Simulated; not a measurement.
# ReCl6Zn2, r2SCAN: a self-consistent calculation at fixed positions

Program: an electronic-structure code (development build), plane waves with its own PAW datasets. The cell is a known structure type with other elements put in, at an estimated volume. It was generated, and needn't be a real material.

## Input

Lengths are in Å, energies in eV and positions fractional. Keys for the starting density, mixing and convergence are left out.

```yaml
crystal:
  lattice:
    - [3.22266, 5.581806, 0.0]
    - [-3.22266, 5.581806, 0.0]
    - [0.0, 0.0, 5.074105]
  atoms:
    - { symbol: Re, position: [0.0, 0.0, 0.0] }
    - { symbol: Cl, position: [0.3151, 0.8425, 0.2231] }
    - { symbol: Cl, position: [0.8424, 0.3151, 0.2231] }
    - { symbol: Cl, position: [0.8425, 0.8424, 0.2231] }
    - { symbol: Cl, position: [0.1576, 0.1575, 0.7769] }
    - { symbol: Cl, position: [0.1575, 0.6849, 0.7769] }
    - { symbol: Cl, position: [0.6849, 0.1576, 0.7769] }
    - { symbol: Zn, position: [0.3333, 0.3334, 0.2971] }
    - { symbol: Zn, position: [0.6667, 0.6666, 0.7029] }
kpoints:
  mp_grid: { grid: [3, 3, 4], shift: [0.0, 0.0, 0.5] }
magnetization:
  spin_polarized: false
scf:
  occupations: { method: fermi_dirac }
  lower_state_search: "off"
hamiltonian:
  pseudopotentials: { kind: paw }
  xc: r2scan
basis:
  ecutwfc: 500
```

## Result

- Free energy: -24033.4338 eV per cell, -2670.3815 eV per atom (its zero depends on the PAW datasets)
- Energy extrapolated to zero smearing: -24033.3557 eV per cell
- Valence electrons: 81
- k-points at the start of the run: 12
- Spin: not polarised

Electrons near each atom are the smooth valence density's integral over a sphere (radii in Å: Re 1.40, Cl 1.28, Zn 1.40). The spheres may overlap, only waves up to 11 Å⁻¹ are summed, and the values aren't ionic charges.

| Atom | Electrons |
|---|---|
| Re 1 | 15.29 |
| Cl 2 | 6.50 |
| Cl 3 | 6.50 |
| Cl 4 | 6.50 |
| Cl 5 | 6.50 |
| Cl 6 | 6.50 |
| Cl 7 | 6.50 |
| Zn 8 | 10.74 |
| Zn 9 | 10.74 |

Long-wave Fourier components of the smooth valence density, as its integral over the cell times exp(-iG·r), in electrons:

| h k l | d, Å | Re | Im |
|---|---|---|---|
| 0 1 0 | 5.582 | 9.72 | 0.00 |
| 1 1 0 | 5.582 | 9.73 | 0.00 |
| 1 0 0 | 5.582 | 9.73 | 0.00 |
| 0 0 1 | 5.074 | 11.4 | 0.00 |
| 0 1 1 | 3.755 | 4.83 | 0.00 |
| 0 1 -1 | 3.755 | 22.4 | 0.00 |
| 1 1 1 | 3.755 | 22.4 | 0.00 |
| 1 1 -1 | 3.755 | 4.83 | 0.00 |
| 1 0 1 | 3.755 | 4.83 | 0.00 |
| 1 0 -1 | 3.755 | 22.4 | 0.00 |
| 1 2 0 | 3.223 | 18.7 | -0.01 |
| 1 -1 0 | 3.223 | 18.7 | -0.01 |
| 2 1 0 | 3.223 | 18.7 | 0.01 |
| 0 2 0 | 2.791 | -9.74 | 0.00 |

This state isn't known to be the ground state.
